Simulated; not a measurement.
# Au8Yb8Sb8, a composed functional: a self-consistent calculation at fixed positions

Program: an electronic-structure code (development build), plane waves with its own PAW datasets. The cell is strained, with displaced atoms. It was generated, and needn't be a real material.

## Input

Lengths are in Å, energies in eV and positions fractional. Keys for the starting density, mixing and convergence are left out.

```yaml
crystal:
  lattice:
    - [9.37659, 0.051238, 0.004501]
    - [-4.643921, 8.170801, -0.177148]
    - [0.003751, -0.168292, 7.968612]
  atoms:
    - { symbol: Au, position: [0.148333, 0.330147, 0.035803] }
    - { symbol: Au, position: [0.158467, 0.827561, 0.048582] }
    - { symbol: Au, position: [0.690026, 0.345738, 0.045755] }
    - { symbol: Au, position: [0.648001, 0.841432, 0.05886] }
    - { symbol: Au, position: [0.348503, 0.164706, 0.548431] }
    - { symbol: Au, position: [0.33363, 0.670846, 0.548152] }
    - { symbol: Au, position: [0.851942, 0.178899, 0.540381] }
    - { symbol: Au, position: [0.819612, 0.660639, 0.562008] }
    - { symbol: Yb, position: [0.00666, 0.997716, 0.226561] }
    - { symbol: Yb, position: [0.016136, 0.520142, 0.239724] }
    - { symbol: Yb, position: [0.516993, 0.032657, 0.26252] }
    - { symbol: Yb, position: [0.485765, 0.487308, 0.240761] }
    - { symbol: Yb, position: [0.999524, 0.984334, 0.7248] }
    - { symbol: Yb, position: [0.013713, 0.504001, 0.731408] }
    - { symbol: Yb, position: [0.498439, 0.000115, 0.75491] }
    - { symbol: Yb, position: [0.513421, 0.514099, 0.747005] }
    - { symbol: Sb, position: [0.169179, 0.357555, 0.490672] }
    - { symbol: Sb, position: [0.191809, 0.862576, 0.471705] }
    - { symbol: Sb, position: [0.674799, 0.340756, 0.470297] }
    - { symbol: Sb, position: [0.658517, 0.833353, 0.504212] }
    - { symbol: Sb, position: [0.297131, 0.140727, 0.948835] }
    - { symbol: Sb, position: [0.311452, 0.649771, 0.986439] }
    - { symbol: Sb, position: [0.818215, 0.155978, 0.970188] }
    - { symbol: Sb, position: [0.840554, 0.696136, 0.96367] }
kpoints:
  mp_grid: { grid: [3, 3, 3], shift: [0.5, 0.5, 0.0] }
magnetization:
  spin_polarized: false
scf:
  occupations: { method: fermi_dirac }
  lower_state_search: "off"
hamiltonian:
  pseudopotentials: { kind: paw }
  xc:
    exchange: { pbe: { weight: 1.0, kappa: 0.734, mu: 0.2718 } }
    correlation: lyp
basis:
  ecutwfc: 420
```

## Result

- Free energy: -268697.8011 eV per cell, -11195.7417 eV per atom (its zero depends on the PAW datasets)
- Energy extrapolated to zero smearing: -268697.5639 eV per cell
- Valence electrons: 464
- k-points at the start of the run: 14
- Spin: not polarised

Electrons near each atom are the smooth valence density's integral over a sphere (radii in Å: Au 1.40, Yb 1.40, Sb 1.40). The spheres may overlap, only waves up to 11 Å⁻¹ are summed, and the values aren't ionic charges.

| Atom | Electrons |
|---|---|
| Au 1 | 17.96 |
| Au 2 | 18.00 |
| Au 3 | 17.88 |
| Au 4 | 17.91 |
| Au 5 | 17.98 |
| Au 6 | 18.02 |
| Au 7 | 17.93 |
| Au 8 | 17.96 |
| Yb 9 | 22.04 |
| Yb 10 | 22.05 |
| Yb 11 | 22.05 |
| Yb 12 | 21.99 |
| Yb 13 | 22.11 |
| Yb 14 | 22.07 |
| Yb 15 | 22.06 |
| Yb 16 | 22.04 |
| Sb 17 | 13.31 |
| Sb 18 | 13.32 |
| Sb 19 | 13.28 |
| Sb 20 | 13.25 |
| Sb 21 | 13.25 |
| Sb 22 | 13.29 |
| Sb 23 | 13.28 |
| Sb 24 | 13.26 |

Long-wave Fourier components of the smooth valence density, as the integral over the cell of the density times exp(-iG·r), in electrons:

| h k l | d, Å | Re | Im |
|---|---|---|---|
| 0 1 0 | 8.191 | 1.46 | 3.38 |
| 1 0 0 | 8.176 | 3.91 | -3.82 |
| 1 -1 0 | 8.100 | -6.08 | -0.32 |
| 0 0 1 | 7.963 | -2.11 | 6.77 |
| 0 1 -1 | 5.835 | 8.52 | 2.48 |
| 1 0 -1 | 5.763 | 10.4 | -0.73 |
| 1 -1 1 | 5.742 | 1.03 | 8.87 |
| 1 0 1 | 5.648 | 6.62 | 0.45 |
| 1 -1 -1 | 5.617 | 3.05 | -4.33 |
| 0 1 1 | 5.592 | -4.40 | 3.47 |
| 1 1 0 | 4.741 | 0.61 | 4.15 |
| 1 -2 0 | 4.696 | 1.26 | -18.9 |
| 2 -1 0 | 4.688 | 1.07 | 2.37 |
| 1 1 -1 | 4.140 | -7.80 | 14.1 |

This state isn't known to be the ground state.
